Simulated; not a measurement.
# Th2Te2, PBE: a self-consistent calculation at fixed positions

Program: an electronic-structure code (development build), plane waves with its own PAW datasets. The cell is strained, with displaced atoms. It was generated, and needn't be a real material.

## Input

Lengths are in Å, energies in eV and positions fractional. Keys for the starting density, mixing and convergence are left out.

```yaml
crystal:
  lattice:
    - [7.718623, 0.027175, 0.06462]
    - [0.013587, 3.818773, 0.007084]
    - [0.03231, 0.007084, 3.86132]
  atoms:
    - { symbol: Th, position: [0.997877, 0.053971, 0.037575] }
    - { symbol: Th, position: [0.492498, 0.982947, 0.958868] }
    - { symbol: Te, position: [0.242932, 0.4737, 0.53611] }
    - { symbol: Te, position: [0.740204, 0.525024, 0.482827] }
kpoints:
  mp_grid: { grid: [3, 5, 5], shift: [0.0, 0.0, 0.5] }
magnetization:
  spin_polarized: false
scf:
  occupations: { method: fermi_dirac }
  lower_state_search: "off"
hamiltonian:
  pseudopotentials: { kind: paw }
  xc: pbe
basis:
  ecutwfc: 420
```

## Result

- Free energy: -40431.3141 eV per cell, -10107.8285 eV per atom (its zero depends on the PAW datasets)
- Energy extrapolated to zero smearing: -40431.2788 eV per cell
- Valence electrons: 56
- k-points at the start of the run: 38
- Spin: not polarised

Electrons near each atom are the smooth valence density's integral over a sphere (radii in Å: Th 1.40, Te 1.40). The spheres may overlap, only waves up to 11 Å⁻¹ are summed, and the values aren't ionic charges.

| Atom | Electrons |
|---|---|
| Th 1 | 8.58 |
| Th 2 | 8.58 |
| Te 3 | 14.28 |
| Te 4 | 14.25 |

Long-wave Fourier components of the smooth valence density, as its integral over the cell times exp(-iG·r), in electrons:

| h k l | d, Å | Re | Im |
|---|---|---|---|
| 1 0 0 | 7.718 | -0.24 | -0.35 |
| 0 0 1 | 3.861 | -11.0 | 1.48 |
| 2 0 0 | 3.859 | -11.0 | -1.71 |
| 0 1 0 | 3.819 | -11.2 | -1.41 |
| 1 0 1 | 3.476 | 3.85 | -2.67 |
| 1 1 0 | 3.432 | -3.42 | -2.50 |
| 1 0 -1 | 3.430 | -3.36 | 1.87 |
| 1 -1 0 | 3.413 | 3.26 | 2.12 |
| 2 0 1 | 2.752 | 23.0 | 1.21 |
| 2 1 0 | 2.724 | 22.6 | 1.55 |
| 0 1 1 | 2.720 | 22.4 | -1.50 |
| 0 1 -1 | 2.710 | 22.0 | 0.27 |
| 2 0 -1 | 2.707 | 22.4 | 3.05 |
| 2 -1 0 | 2.705 | 22.3 | 2.73 |

This state isn't known to be the ground state.
